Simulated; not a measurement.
# N4Be4Ca2, PBEsol: a self-consistent calculation at fixed positions

Program: an electronic-structure code (development build), plane waves with its own PAW datasets. The cell is a slab in vacuum. It was generated, and needn't be a real material.

## Input

Lengths are in Å, energies in eV and positions fractional. Keys for the starting density, mixing and convergence are left out.

```yaml
crystal:
  lattice:
    - [5.194897, 0.0, 0.0]
    - [-2.228002, 4.660482, 0.0]
    - [0.0, 0.0, 20.34005306]
  atoms:
    - { symbol: "N", position: [0.686737, 0.020966, 0.56564161] }
    - { symbol: "N", position: [0.110094, 0.569249, 0.53611951] }
    - { symbol: "N", position: [0.743279, 0.632419, 0.42214254] }
    - { symbol: "N", position: [0.289664, 0.059698, 0.46741257] }
    - { symbol: Be, position: [0.026576, 0.75191, 0.47340338] }
    - { symbol: Be, position: [0.415876, 0.345514, 0.41789468] }
    - { symbol: Be, position: [0.362627, 0.875857, 0.52810191] }
    - { symbol: Be, position: [0.956313, 0.262132, 0.58210532] }
    - { symbol: Ca, position: [0.849643, 0.126136, 0.43869236] }
    - { symbol: Ca, position: [0.552516, 0.463575, 0.55309163] }
kpoints:
  mp_grid: { grid: [4, 4, 1], shift: [0.5, 0.0, 0.0] }
magnetization:
  spin_polarized: false
scf:
  occupations: { method: fermi_dirac, width: 0.0196 }
  lower_state_search: "off"
hamiltonian:
  pseudopotentials: { kind: paw }
  xc: pbesol
efield:
  axis: 3
  dipole_correction: true
basis:
  ecutwfc: 420
```

## Result

- Free energy: -5467.6824 eV per cell, -546.7682 eV per atom (its zero depends on the PAW datasets)
- Energy extrapolated to zero smearing: -5467.6824 eV per cell
- Valence electrons: 48
- k-points at the start of the run: 8
- Spin: not polarised

Electrons near each atom are the smooth valence density's integral over a sphere (radii in Å: N 1.02, Be 1.31, Ca 1.40). The spheres may overlap, only waves up to 11 Å⁻¹ are summed, and the values aren't ionic charges.

| Atom | Electrons |
|---|---|
| N 1 | 4.91 |
| N 2 | 4.96 |
| N 3 | 4.77 |
| N 4 | 5.01 |
| Be 5 | 3.60 |
| Be 6 | 2.56 |
| Be 7 | 3.75 |
| Be 8 | 3.28 |
| Ca 9 | 8.52 |
| Ca 10 | 8.48 |

Long-wave Fourier components of the smooth valence density, as its integral over the cell times exp(-iG·r), in electrons:

| h k l | d, Å | Re | Im |
|---|---|---|---|
| 0 0 1 | 20.340 | -44.3 | -0.69 |
| 0 0 2 | 10.170 | 34.3 | 0.95 |
| 0 0 3 | 6.780 | -20.7 | -0.55 |
| 0 0 4 | 5.085 | 6.91 | -0.44 |
| 1 0 0 | 4.687 | -1.81 | 8.89 |
| 0 1 0 | 4.660 | -0.25 | -3.71 |
| 1 0 1 | 4.567 | 3.03 | -10.4 |
| 1 0 -1 | 4.567 | 0.23 | -4.64 |
| 0 1 1 | 4.543 | 0.02 | 1.14 |
| 0 1 -1 | 4.543 | 0.36 | 5.76 |
| 1 -1 0 | 4.382 | 1.57 | 0.34 |
| 1 -1 1 | 4.284 | -2.25 | -2.07 |
| 1 -1 -1 | 4.284 | -0.13 | 1.88 |
| 1 0 2 | 4.257 | -3.50 | 9.09 |

This state isn't known to be the ground state.
